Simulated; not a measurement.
# Mn2In2Ge2, PBEsol: a self-consistent calculation at fixed positions

Program: an electronic-structure code (development build), plane waves with its own PAW datasets. The cell is a known structure type with other elements put in, then strained and with its atoms displaced. It was generated, and needn't be a real material.

## Input

Lengths are in Å, energies in eV and positions fractional. Keys for the starting density, mixing and convergence are left out.

```yaml
crystal:
  lattice:
    - [4.139422, 0.059439, 0.021719]
    - [0.059439, 4.233501, 0.079277]
    - [0.032923, 0.120171, 6.591136]
  atoms:
    - { symbol: Mn, position: [0.979998, 0.920343, 0.988352], spin: 4.5, spin_axis: [1.0, 0.0, 0.0] }
    - { symbol: Mn, position: [0.423567, 0.501195, 0.016664], spin: 4.5, spin_axis: [-0.5, 0.86602, 0.0] }
    - { symbol: In, position: [0.549333, 0.037355, 0.776922] }
    - { symbol: In, position: [0.99793, 0.455444, 0.21537] }
    - { symbol: Ge, position: [0.531017, 0.003936, 0.270268] }
    - { symbol: Ge, position: [0.921609, 0.530282, 0.685331] }
kpoints:
  mp_grid: { grid: [4, 4, 3], shift: [0.0, 0.5, 0.0] }
magnetization:
  noncollinear: true
  spin_orbit: false
scf:
  occupations: { method: fermi_dirac, width: 0.0255 }
hamiltonian:
  pseudopotentials: { kind: paw }
  xc: pbesol
basis:
  ecutwfc: 420
```

## Result

- Free energy: -27291.4871 eV per cell, -4548.5812 eV per atom (its zero depends on the PAW datasets)
- Energy extrapolated to zero smearing: -27291.4828 eV per cell
- Valence electrons: 84
- k-points at the start of the run: 24
- Spin: spinor wavefunctions
- Total spin moment of the cell: about (1.6, 3.0, 0.0) μB

Electrons near each atom are the smooth valence density's integral over a sphere (radii in Å: Mn 1.40, In 1.40, Ge 1.40). The spheres may overlap, only waves up to 11 Å⁻¹ are summed, and the values aren't ionic charges. The spin moments are the program's own, under a smooth weight round each atom that overlaps its neighbours', so an atom can show some of a neighbour's spin and they needn't add up to the total.

| Atom | Electrons | Spin moment (x, y, z), μB |
|---|---|---|
| Mn 1 | 14.78 | 2.29, 0.56, 0.00 |
| Mn 2 | 14.78 | -0.71, 2.33, 0.00 |
| In 3 | 11.78 | 0.02, 0.00, 0.00 |
| In 4 | 11.88 | 0.00, 0.04, 0.00 |
| Ge 5 | 12.85 | -0.02, -0.03, 0.00 |
| Ge 6 | 12.78 | -0.01, -0.04, 0.00 |

Long-wave Fourier components of the smooth valence density, as its integral over the cell times exp(-iG·r), in electrons:

| h k l | d, Å | Re | Im |
|---|---|---|---|
| 0 0 1 | 6.588 | 25.1 | -1.27 |
| 0 1 0 | 4.230 | -1.20 | 3.02 |
| 1 0 0 | 4.138 | 0.61 | 6.35 |
| 0 1 1 | 3.620 | -1.85 | 2.41 |
| 1 0 1 | 3.519 | -6.30 | -1.35 |
| 0 1 -1 | 3.501 | 3.77 | 5.66 |
| 1 0 -1 | 3.489 | 5.06 | -9.79 |
| 0 0 2 | 3.294 | -10.2 | -6.22 |
| 1 1 0 | 3.001 | -14.5 | 11.9 |
| 1 -1 0 | 2.917 | -12.6 | -0.80 |
| 1 1 1 | 2.765 | 17.8 | 12.5 |
| 1 1 -1 | 2.697 | 19.4 | 10.0 |
| 1 -1 -1 | 2.686 | 10.0 | 1.63 |
| 1 -1 1 | 2.649 | 27.2 | 5.34 |

This state isn't known to be the ground state.
